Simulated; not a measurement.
# NiMn3N, r2SCANh: a self-consistent calculation at fixed positions

Program: an electronic-structure code (development build), plane waves with its own PAW datasets. The cell is strained, with displaced atoms. It was generated, and needn't be a real material.

## Input

Lengths are in Å, energies in eV and positions fractional. Keys for the starting density, mixing and convergence are left out.

```yaml
crystal:
  lattice:
    - [3.8575, -0.054334, 0.110849]
    - [-0.054334, 3.897509, -0.005973]
    - [0.110849, -0.005973, 3.923943]
  atoms:
    - { symbol: Ni, position: [0.992122, 0.993942, 0.000223], spin: 2.0 }
    - { symbol: Mn, position: [0.007395, 0.516371, 0.505747], spin: 4.5 }
    - { symbol: Mn, position: [0.511207, 0.015164, 0.48738], spin: 4.5 }
    - { symbol: Mn, position: [0.500973, 0.497056, 0.994278], spin: 4.5 }
    - { symbol: "N", position: [0.511034, 0.49278, 0.494955] }
kpoints:
  mp_grid: { grid: [5, 5, 5], shift: [0, 0, 0] }
magnetization:
  spin_polarized: true
scf:
  occupations: { method: fermi_dirac, width: 0.0271 }
hamiltonian:
  pseudopotentials: { kind: paw }
  xc: r2scanh
basis:
  ecutwfc: 500
```

## Result

- Free energy: -17940.1956 eV per cell, -3588.0391 eV per atom (its zero depends on the PAW datasets)
- Energy extrapolated to zero smearing: -17940.1954 eV per cell
- Valence electrons: 68
- k-points at the start of the run: 63
- Spin: collinear
- Total spin moment of the cell: about 11.9 μB

Electrons near each atom are the smooth valence density's integral over a sphere (radii in Å: Ni 1.38, Mn 1.40, N 1.02). The spheres may overlap, only waves up to 11 Å⁻¹ are summed, and the values aren't ionic charges. The spin moments are the program's own, from other spheres that don't overlap.

| Atom | Electrons | Spin moment, μB |
|---|---|---|
| Ni 1 | 17.54 | 1.05 |
| Mn 2 | 14.89 | 3.27 |
| Mn 3 | 14.88 | 3.19 |
| Mn 4 | 14.80 | 3.32 |
| N 5 | 5.31 | -0.08 |

Long-wave Fourier components of the smooth valence density, as the integral over the cell of the density times exp(-iG·r), in electrons:

| h k l | d, Å | Re | Im |
|---|---|---|---|
| 0 0 1 | 3.919 | -0.63 | -0.23 |
| 0 1 0 | 3.896 | -0.65 | 0.26 |
| 1 0 0 | 3.852 | -0.59 | 1.38 |
| 1 0 1 | 2.829 | 6.46 | 1.13 |
| 1 -1 0 | 2.778 | 6.37 | -1.28 |
| 0 1 -1 | 2.766 | 6.44 | 1.81 |
| 0 1 1 | 2.761 | 6.21 | -1.00 |
| 1 1 0 | 2.702 | 6.47 | 4.24 |
| 1 0 -1 | 2.672 | 6.10 | -0.59 |
| 1 -1 1 | 2.313 | 34.7 | 1.51 |
| 1 1 1 | 2.266 | 34.0 | -0.91 |
| 1 -1 -1 | 2.223 | 33.6 | 0.33 |
| 1 1 -1 | 2.185 | 32.9 | -1.97 |
| 0 0 2 | 1.960 | 34.2 | 1.26 |

This state isn't known to be the ground state.
